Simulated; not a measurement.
# Bi2As2O7Si, PBE: a self-consistent calculation at fixed positions

Program: an electronic-structure code (development build), plane waves with its own PAW datasets. The cell is a crystal's, with a point defect. It was generated, and needn't be a real material.

## Input

Lengths are in Å, energies in eV and positions fractional. Keys for the starting density, mixing and convergence are left out.

```yaml
crystal:
  lattice:
    - [-1.7e-05, 5.071262, 5.6e-05]
    - [5.071316, -1.7e-05, 2.4e-05]
    - [2.535621, 2.535558, -5.83966]
  atoms:
    - { symbol: Bi, position: [0.485463, 0.485282, 0.016264] }
    - { symbol: Bi, position: [0.233948, 0.757636, 0.508213] }
    - { symbol: As, position: [0.991063, 0.976437, 0.01541] }
    - { symbol: As, position: [0.760257, 0.266244, 0.48486] }
    - { symbol: O, position: [0.201713, 0.319672, 0.833899] }
    - { symbol: O, position: [0.022055, 0.156252, 0.358712] }
    - { symbol: O, position: [0.952714, 0.883467, 0.819375] }
    - { symbol: O, position: [0.611997, 0.494297, 0.338076] }
    - { symbol: Si, position: [0.520337, 0.932536, 0.67597] }
    - { symbol: O, position: [0.70898, 0.060659, 0.151361] }
    - { symbol: O, position: [0.831248, 0.373335, 0.658775] }
    - { symbol: O, position: [0.110962, 0.761548, 0.168119] }
kpoints:
  mp_grid: { grid: [4, 4, 3], shift: [0.0, 0.0, 0.5] }
magnetization:
  spin_polarized: false
scf:
  occupations: { method: fermi_dirac }
  lower_state_search: "off"
hamiltonian:
  pseudopotentials: { kind: paw }
  xc: pbe
basis:
  ecutwfc: 420
```

## Result

- Free energy: -39097.0739 eV per cell, -3258.0895 eV per atom (its zero depends on the PAW datasets)
- Energy extrapolated to zero smearing: -39097.0424 eV per cell
- Valence electrons: 106
- k-points at the start of the run: 26
- Spin: not polarised

Electrons near each atom are the smooth valence density's integral over a sphere (radii in Å: Bi 1.40, As 1.40, O 0.95, Si 1.40). The spheres may overlap, only waves up to 11 Å⁻¹ are summed, and the values aren't ionic charges.

| Atom | Electrons |
|---|---|
| Bi 1 | 12.62 |
| Bi 2 | 12.71 |
| As 3 | 18.19 |
| As 4 | 18.06 |
| O 5 | 5.70 |
| O 6 | 6.02 |
| O 7 | 5.82 |
| O 8 | 5.87 |
| Si 9 | 4.61 |
| O 10 | 5.97 |
| O 11 | 5.85 |
| O 12 | 6.04 |

Long-wave Fourier components of the smooth valence density, as its integral over the cell times exp(-iG·r), in electrons:

| h k l | d, Å | Re | Im |
|---|---|---|---|
| 0 0 1 | 5.840 | 0.23 | -4.44 |
| 0 1 0 | 4.652 | 3.53 | -5.87 |
| 1 0 0 | 4.652 | 13.9 | 6.93 |
| 0 1 1 | 4.652 | 8.51 | 5.34 |
| 1 0 1 | 4.652 | 6.10 | -3.24 |
| 1 -1 0 | 3.586 | 2.84 | -1.52 |
| 1 1 1 | 3.586 | -1.77 | 5.94 |
| 1 0 -1 | 3.088 | -1.01 | -9.09 |
| 0 1 -1 | 3.088 | 6.22 | 9.36 |
| 0 1 2 | 3.088 | 8.21 | -4.44 |
| 1 0 2 | 3.088 | 2.32 | 2.69 |
| 1 1 0 | 3.056 | 42.7 | 3.04 |
| 1 -1 -1 | 3.056 | 36.3 | 1.50 |
| 1 -1 1 | 3.056 | 34.5 | 1.59 |

This state isn't known to be the ground state.
